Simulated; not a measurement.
# Cl6Ga2, r2SCAN0: a self-consistent calculation at fixed positions

Program: an electronic-structure code (development build), plane waves with its own PAW datasets. The cell is strained, with displaced atoms. It was generated, and needn't be a real material.

## Input

Lengths are in Å, energies in eV and positions fractional. Keys for the starting density, mixing and convergence are left out.

```yaml
crystal:
  lattice:
    - [0.159792, 6.820522, 0.018432]
    - [5.569362, -3.271005, 0.065269]
    - [-1.751361, 3.351484, -5.861959]
  atoms:
    - { symbol: Cl, position: [0.735803, 0.053984, 0.032711] }
    - { symbol: Cl, position: [0.272554, 0.016727, 0.00956] }
    - { symbol: Cl, position: [0.265403, 0.117459, 0.597705] }
    - { symbol: Cl, position: [0.658353, 0.813191, 0.46804] }
    - { symbol: Cl, position: [0.200154, 0.615153, 0.225424] }
    - { symbol: Cl, position: [0.809119, 0.44055, 0.780788] }
    - { symbol: Ga, position: [0.372454, 0.918048, 0.198986] }
    - { symbol: Ga, position: [0.652065, 0.095144, 0.766331] }
kpoints:
  mp_grid: { grid: [2, 2, 2], shift: [0, 0, 0] }
magnetization:
  spin_polarized: false
scf:
  occupations: { method: fermi_dirac }
hamiltonian:
  pseudopotentials: { kind: paw }
  xc: r2scan0
basis:
  ecutwfc: 500
```

## Result

The hybrid ran on the mesh above. Its free energy and density were then corrected to a 3×4×3 mesh, by adding the change that an r2SCAN run showed between the two meshes.

- Free energy: -14086.0497 eV per cell, -1760.7562 eV per atom (its zero depends on the PAW datasets)
- Valence electrons: 68
- k-points at the start of the run: 8
- Spin: not polarised

Electrons near each atom are the smooth valence density's integral over a sphere (radii in Å: Cl 1.28, Ga 1.40). The spheres may overlap, only waves up to 11 Å⁻¹ are summed, and the values aren't ionic charges.

| Atom | Electrons |
|---|---|
| Cl 1 | 6.36 |
| Cl 2 | 6.34 |
| Cl 3 | 6.23 |
| Cl 4 | 6.35 |
| Cl 5 | 6.68 |
| Cl 6 | 6.44 |
| Ga 7 | 13.33 |
| Ga 8 | 12.90 |

Long-wave Fourier components of the smooth valence density, as the integral over the cell of the density times exp(-iG·r), in electrons:

| h k l | d, Å | Re | Im |
|---|---|---|---|
| 0 0 1 | 5.846 | 7.52 | 1.24 |
| 1 0 0 | 5.655 | -15.5 | -0.03 |
| 1 -1 1 | 5.430 | -10.0 | 0.28 |
| 0 1 0 | 5.367 | 26.5 | -0.15 |
| 1 0 1 | 4.917 | -21.8 | 0.20 |
| 1 -1 0 | 4.791 | -24.9 | -0.92 |
| 0 1 -1 | 4.756 | -12.1 | -2.44 |
| 1 0 -1 | 3.543 | 18.0 | -2.65 |
| 1 -1 2 | 3.476 | 19.6 | 4.00 |
| 0 1 1 | 3.456 | 22.1 | -2.56 |
| 2 -1 1 | 3.407 | 27.2 | 0.87 |
| 1 1 0 | 3.363 | -7.78 | -3.40 |
| 1 -2 1 | 3.229 | -7.65 | 2.32 |
| 1 0 2 | 3.015 | -6.06 | 2.16 |

This state isn't known to be the ground state.
